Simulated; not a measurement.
# Sm2Bi2, PBE +U: a self-consistent calculation at fixed positions

Program: an electronic-structure code (development build), plane waves with its own PAW datasets. The cell matches entry 9008715 of the Crystallography Open Database, at 1.017 times its volume per atom.

## Input

Lengths are in Å, energies in eV and positions fractional. Keys for the starting density, mixing and convergence are left out.

```yaml
crystal:
  lattice:
    - [0.0, 6.39764758, 6.39764758]
    - [3.19882379, 0.0, 3.19882379]
    - [3.19882379, 3.19882379, 0.0]
  atoms:
    - { symbol: Sm, position: [0.0, 0.0, 0.0], spin: 5.0 }
    - { symbol: Sm, position: [0.5, 0.0, 0.0], spin: -5.0 }
    - { symbol: Bi, position: [0.25, 0.5, 0.5] }
    - { symbol: Bi, position: [0.75, 0.5, 0.5] }
kpoints:
  mp_grid: { grid: [3, 5, 5], shift: [0.0, 0.0, 0.0] }
magnetization:
  spin_polarized: true
scf:
  occupations: { method: gaussian, width: 0.0601 }
hamiltonian:
  pseudopotentials: { kind: paw }
  xc: pbe
  hubbard:
    projectors: all-electron-ortho-atomic
    sites: [{ species: Sm, l: f, u_eff: 4.07 }]
basis:
  ecutwfc: 420
```

## Result

- Free energy: -41283.8039 eV per cell, -10320.9510 eV per atom (its zero depends on the PAW datasets)
- Energy extrapolated to zero smearing: -41283.7978 eV per cell
- Valence electrons: 62
- k-points at the start of the run: 38 (the crystal's symmetry wasn't imposed)
- Spin: collinear
- Total spin moment of the cell: about 0.0 μB

Electrons near each atom are the smooth valence density's integral over a sphere (radii in Å: Sm 1.40, Bi 1.40). The spheres may overlap, only waves up to 11 Å⁻¹ are summed, and the values aren't ionic charges. The spin moments are the program's own, from other spheres that don't overlap.

| Atom | Electrons | Spin moment, μB |
|---|---|---|
| Sm 1 | 13.76 | 5.65 |
| Sm 2 | 13.76 | -5.65 |
| Bi 3 | 13.04 | 0.00 |
| Bi 4 | 13.04 | 0.00 |

Long-wave Fourier components of the smooth valence density, as its integral over the cell times exp(-iG·r), in electrons:

| h k l | d, Å | Re | Im |
|---|---|---|---|
| 0 1 0 | 3.694 | 1.40 | 0.00 |
| 2 0 0 | 3.694 | 1.41 | 0.00 |
| 2 1 1 | 3.694 | 1.39 | 0.00 |
| 0 0 1 | 3.694 | 1.40 | 0.00 |
| 0 1 1 | 3.199 | 35.4 | 0.00 |
| 2 0 1 | 3.199 | 35.4 | 0.00 |
| 2 1 0 | 3.199 | 35.4 | 0.00 |
| 0 1 -1 | 2.262 | 23.4 | 0.00 |
| 2 0 -1 | 2.262 | 23.3 | 0.00 |
| 2 1 2 | 2.262 | 23.4 | 0.00 |
| 2 2 1 | 2.262 | 23.4 | 0.00 |
| 2 -1 0 | 2.262 | 23.3 | 0.00 |
| 4 1 1 | 2.262 | 23.3 | 0.00 |
| 0 1 2 | 1.929 | 1.79 | 0.00 |

This state isn't known to be the ground state. An open f shell has many self-consistent states, and a run often ends in a higher one.
